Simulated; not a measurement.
# Lu3S6Rb3, a composed functional: a self-consistent calculation at fixed positions

Program: an electronic-structure code (development build), plane waves with its own PAW datasets. The cell is a slab in vacuum. It was generated, and needn't be a real material.

## Input

Lengths are in Å, energies in eV and positions fractional. Keys for the starting density, mixing and convergence are left out.

```yaml
crystal:
  lattice:
    - [7.913163, 0.0, 0.0]
    - [1.115054, -3.926061, 0.0]
    - [0.0, 0.0, 26.71019012]
  atoms:
    - { symbol: Lu, position: [0.482435, 0.482562, 0.31823061] }
    - { symbol: Lu, position: [0.442596, 0.002795, 0.46070844] }
    - { symbol: Lu, position: [0.344356, 0.45718, 0.57644874] }
    - { symbol: S, position: [0.678681, 0.280877, 0.42167835] }
    - { symbol: S, position: [0.545736, 0.953952, 0.55520553] }
    - { symbol: S, position: [0.527261, 0.442466, 0.68176939] }
    - { symbol: S, position: [0.296506, 0.055582, 0.35761009] }
    - { symbol: S, position: [0.172807, 0.58937, 0.49683126] }
    - { symbol: S, position: [0.109757, 0.112956, 0.61698084] }
    - { symbol: Rb, position: [0.974889, 0.673211, 0.39869278] }
    - { symbol: Rb, position: [0.880403, 0.284315, 0.52869991] }
    - { symbol: Rb, position: [0.796876, 0.791344, 0.65521155] }
kpoints:
  mp_grid: { grid: [3, 5, 1], shift: [0.5, 0.0, 0.0] }
magnetization:
  spin_polarized: false
scf:
  occupations: { method: fermi_dirac }
  lower_state_search: "off"
hamiltonian:
  pseudopotentials: { kind: paw }
  xc: { exchange: { b88: 0.78, rpw86: 0.22 }, correlation: vwn5 }
efield:
  axis: 3
  dipole_correction: true
basis:
  ecutwfc: 420
```

## Result

- Free energy: -60123.4535 eV per cell, -5010.2878 eV per atom (its zero depends on the PAW datasets)
- Energy extrapolated to zero smearing: -60123.3079 eV per cell
- Valence electrons: 138
- k-points at the start of the run: 8
- Spin: not polarised

Electrons near each atom are the smooth valence density's integral over a sphere (radii in Å: Lu 1.40, S 1.32, Rb 1.40). The spheres may overlap, only waves up to 11 Å⁻¹ are summed, and the values aren't ionic charges.

| Atom | Electrons |
|---|---|
| Lu 1 | 22.62 |
| Lu 2 | 22.71 |
| Lu 3 | 22.97 |
| S 4 | 5.37 |
| S 5 | 5.59 |
| S 6 | 5.04 |
| S 7 | 5.39 |
| S 8 | 5.45 |
| S 9 | 5.27 |
| Rb 10 | 7.51 |
| Rb 11 | 7.54 |
| Rb 12 | 7.51 |

Long-wave Fourier components of the smooth valence density, as the integral over the cell of the density times exp(-iG·r), in electrons:

| h k l | d, Å | Re | Im |
|---|---|---|---|
| 0 0 1 | 26.710 | -105 | -9.56 |
| 0 0 2 | 13.355 | 35.7 | 3.96 |
| 0 0 3 | 8.903 | 10.5 | 11.8 |
| 1 0 0 | 7.612 | -49.7 | -22.2 |
| 1 0 1 | 7.321 | 30.9 | 37.0 |
| 1 0 -1 | 7.321 | 35.7 | 3.27 |
| 0 0 4 | 6.678 | -11.0 | -18.3 |
| 1 0 2 | 6.613 | -6.36 | -28.1 |
| 1 0 -2 | 6.613 | -0.12 | -0.61 |
| 1 0 3 | 5.786 | 6.67 | 1.68 |
| 1 0 -3 | 5.786 | -21.9 | 11.2 |
| 0 0 5 | 5.342 | -6.67 | 5.61 |
| 1 0 4 | 5.020 | -26.6 | 16.7 |
| 1 0 -4 | 5.020 | 13.5 | -13.6 |

This state isn't known to be the ground state.
